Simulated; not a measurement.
# Mn2Br6Cs2, RPBE: a self-consistent calculation at fixed positions

Program: an electronic-structure code (development build), plane waves with its own PAW datasets. The cell is strained, with displaced atoms. It was generated, and needn't be a real material.

## Input

Lengths are in Å, energies in eV and positions fractional. Keys for the starting density, mixing and convergence are left out.

```yaml
crystal:
  lattice:
    - [3.754401, 6.49265, -0.000533]
    - [-3.749235, 6.489668, 0.009484]
    - [-0.008572, 0.004422, 6.452143]
  atoms:
    - { symbol: Mn, position: [0.011281, 0.993252, 0.985189] }
    - { symbol: Mn, position: [0.022669, 0.011769, 0.513387] }
    - { symbol: Br, position: [0.150175, 0.165809, 0.238357] }
    - { symbol: Br, position: [0.867631, 0.323838, 0.748448] }
    - { symbol: Br, position: [0.718215, 0.131212, 0.248412] }
    - { symbol: Br, position: [0.872986, 0.833849, 0.731755] }
    - { symbol: Br, position: [0.146619, 0.685938, 0.251198] }
    - { symbol: Br, position: [0.313325, 0.850543, 0.755786] }
    - { symbol: Cs, position: [0.339396, 0.321348, 0.732376] }
    - { symbol: Cs, position: [0.662654, 0.663748, 0.214587] }
kpoints:
  mp_grid: { grid: [3, 3, 3], shift: [0.0, 0.5, 0.5] }
magnetization:
  spin_polarized: false
scf:
  occupations: { method: gaussian, width: 0.0256 }
  lower_state_search: "off"
hamiltonian:
  pseudopotentials: { kind: paw }
  xc: rpbe
basis:
  ecutwfc: 420
```

## Result

- Free energy: -35912.1072 eV per cell, -3591.2107 eV per atom (its zero depends on the PAW datasets)
- Energy extrapolated to zero smearing: -35912.1031 eV per cell
- Valence electrons: 90
- k-points at the start of the run: 14
- Spin: not polarised

Electrons near each atom are the smooth valence density's integral over a sphere (radii in Å: Mn 1.40, Br 1.40, Cs 1.40). The spheres may overlap, only waves up to 11 Å⁻¹ are summed, and the values aren't ionic charges.

| Atom | Electrons |
|---|---|
| Mn 1 | 14.30 |
| Mn 2 | 14.31 |
| Br 3 | 6.13 |
| Br 4 | 6.13 |
| Br 5 | 6.13 |
| Br 6 | 6.14 |
| Br 7 | 6.10 |
| Br 8 | 6.18 |
| Cs 9 | 6.70 |
| Cs 10 | 6.70 |

Long-wave Fourier components of the smooth valence density, as the integral over the cell of the density times exp(-iG·r), in electrons:

| h k l | d, Å | Re | Im |
|---|---|---|---|
| 1 0 0 | 6.499 | 31.5 | -3.41 |
| 0 1 0 | 6.494 | 29.2 | -0.17 |
| 1 1 0 | 6.491 | 27.7 | -3.92 |
| 0 0 1 | 6.452 | 0.67 | 2.46 |
| 0 1 1 | 4.584 | 2.10 | 4.27 |
| 1 0 -1 | 4.582 | -4.16 | -0.47 |
| 1 1 1 | 4.579 | -1.03 | 1.26 |
| 1 0 1 | 4.575 | 3.10 | 3.68 |
| 1 1 -1 | 4.573 | 1.31 | -1.60 |
| 0 1 -1 | 4.570 | -2.62 | 0.43 |
| 1 -1 0 | 3.752 | 24.4 | -1.89 |
| 2 1 0 | 3.750 | 23.6 | -3.72 |
| 1 2 0 | 3.747 | 23.3 | -0.91 |
| 2 0 0 | 3.249 | 10.4 | -3.20 |

This state isn't known to be the ground state. Spin polarisation was switched off, and a magnetic state may lie much lower.
